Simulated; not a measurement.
# Co4Se8, PBE: a self-consistent calculation at fixed positions

Program: an electronic-structure code (development build), plane waves with its own PAW datasets. The cell is a known structure type with other elements put in, then strained and with its atoms displaced. It was generated, and needn't be a real material. It carries a charge of -1 e.

## Input

Lengths are in Å, energies in eV and positions fractional. Keys for the starting density, mixing and convergence are left out.

```yaml
crystal:
  lattice:
    - [5.87739, 0.001721, 0.064199]
    - [0.001721, 5.816245, -0.032956]
    - [0.064199, -0.032956, 5.855842]
  atoms:
    - { symbol: Co, position: [0.994017, 0.989864, 0.018048] }
    - { symbol: Co, position: [0.488307, 0.000439, 0.502536] }
    - { symbol: Co, position: [0.512405, 0.512986, 0.984147] }
    - { symbol: Co, position: [0.002267, 0.499186, 0.496238] }
    - { symbol: Se, position: [0.387255, 0.368308, 0.352262] }
    - { symbol: Se, position: [0.113674, 0.621697, 0.867115] }
    - { symbol: Se, position: [0.853952, 0.124234, 0.646192] }
    - { symbol: Se, position: [0.635619, 0.859647, 0.132508] }
    - { symbol: Se, position: [0.615055, 0.623423, 0.657272] }
    - { symbol: Se, position: [0.874743, 0.365195, 0.138017] }
    - { symbol: Se, position: [0.129261, 0.88546, 0.399857] }
    - { symbol: Se, position: [0.368961, 0.125943, 0.832274] }
kpoints:
  mp_grid: { grid: [3, 3, 3], shift: [0.5, 0.0, 0.5] }
magnetization:
  spin_polarized: false
scf:
  occupations: { method: fermi_dirac, width: 0.0633 }
  lower_state_search: "off"
hamiltonian:
  pseudopotentials: { kind: paw }
  xc: pbe
total_charge: -1
basis:
  ecutwfc: 420
```

## Result

- Free energy: -64245.7627 eV per cell, -5353.8136 eV per atom (its zero depends on the PAW datasets)
- Energy extrapolated to zero smearing: -64245.6961 eV per cell
- Valence electrons: 197
- k-points at the start of the run: 14
- Spin: not polarised

Electrons near each atom are the smooth valence density's integral over a sphere (radii in Å: Co 1.39, Se 1.40). The spheres may overlap, only waves up to 11 Å⁻¹ are summed, and the values aren't ionic charges.

| Atom | Electrons |
|---|---|
| Co 1 | 16.95 |
| Co 2 | 17.26 |
| Co 3 | 17.24 |
| Co 4 | 16.90 |
| Se 5 | 15.11 |
| Se 6 | 15.13 |
| Se 7 | 15.12 |
| Se 8 | 15.14 |
| Se 9 | 15.33 |
| Se 10 | 15.16 |
| Se 11 | 15.18 |
| Se 12 | 15.22 |

Long-wave Fourier components of the smooth valence density, as the integral over the cell of the density times exp(-iG·r), in electrons:

| h k l | d, Å | Re | Im |
|---|---|---|---|
| 1 0 0 | 5.876 | -1.24 | 2.58 |
| 0 0 1 | 5.854 | -1.27 | 4.61 |
| 0 1 0 | 5.816 | 0.40 | 1.04 |
| 1 0 1 | 4.194 | 2.72 | 2.76 |
| 0 1 -1 | 4.150 | -3.23 | 3.66 |
| 1 1 0 | 4.135 | 0.54 | -1.93 |
| 1 -1 0 | 4.132 | 1.50 | -2.12 |
| 0 1 1 | 4.103 | -6.32 | 3.23 |
| 1 0 -1 | 4.103 | 0.47 | 10.6 |
| 1 -1 1 | 3.414 | 28.6 | 3.63 |
| 1 1 1 | 3.389 | 22.3 | -1.01 |
| 1 1 -1 | 3.366 | 22.0 | -0.56 |
| 1 -1 -1 | 3.339 | 24.6 | 7.14 |
| 2 0 0 | 2.938 | 48.5 | 0.29 |

This state isn't known to be the ground state. Spin polarisation was switched off, and a magnetic state may lie much lower.
